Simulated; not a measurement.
# Hf2Au, a composed functional: a self-consistent calculation at fixed positions

Program: an electronic-structure code (development build), plane waves with its own PAW datasets. The cell matches entry 1510176 of the Crystallography Open Database, at 0.999 times its volume per atom.

## Input

Lengths are in Å, energies in eV and positions fractional. Keys for the starting density, mixing and convergence are left out.

```yaml
crystal:
  lattice:
    - [0.0, 3.22943, 0.0]
    - [3.22943, 0.0, 0.0]
    - [1.614715, 1.614715, -5.80021]
  atoms:
    - { symbol: Hf, position: [0.34, 0.34, 0.32] }
    - { symbol: Hf, position: [0.66, 0.66, 0.68] }
    - { symbol: Au, position: [0.0, 0.0, 0.0] }
kpoints:
  mp_grid: { grid: [6, 6, 3], shift: [0.0, 0.0, 0.0] }
magnetization:
  spin_polarized: false
scf:
  occupations: { method: fermi_dirac }
  lower_state_search: "off"
hamiltonian:
  pseudopotentials: { kind: paw }
  xc: { exchange: r2scan, correlation: pbe }
basis:
  ecutwfc: 500
```

## Result

- Free energy: -44624.7604 eV per cell, -14874.9201 eV per atom (its zero depends on the PAW datasets)
- Energy extrapolated to zero smearing: -44624.7445 eV per cell
- Valence electrons: 71
- k-points at the start of the run: 34
- Spin: not polarised

Electrons near each atom are the smooth valence density's integral over a sphere (radii in Å: Hf 1.40, Au 1.40). The spheres may overlap, only waves up to 11 Å⁻¹ are summed, and the values aren't ionic charges.

| Atom | Electrons |
|---|---|
| Hf 1 | 23.94 |
| Hf 2 | 23.94 |
| Au 3 | 18.05 |

Long-wave Fourier components of the smooth valence density, as its integral over the cell times exp(-iG·r), in electrons:

| h k l | d, Å | Re | Im |
|---|---|---|---|
| 0 0 1 | 5.800 | -3.10 | 0.00 |
| 0 1 0 | 3.111 | -6.89 | 0.00 |
| 0 1 1 | 3.111 | -6.89 | 0.00 |
| 1 0 0 | 3.111 | -6.89 | 0.00 |
| 1 0 1 | 3.111 | -6.89 | 0.00 |
| 0 0 2 | 2.900 | -10.1 | 0.00 |
| 0 1 2 | 2.479 | 39.4 | 0.00 |
| 0 1 -1 | 2.479 | 39.4 | 0.00 |
| 1 0 2 | 2.479 | 39.4 | 0.00 |
| 1 0 -1 | 2.479 | 39.4 | 0.00 |
| 1 1 1 | 2.284 | 36.5 | 0.00 |
| 1 -1 0 | 2.284 | 36.5 | 0.00 |
| 1 1 0 | 2.125 | -3.23 | 0.00 |
| 1 1 2 | 2.125 | -3.22 | 0.00 |

This state isn't known to be the ground state.
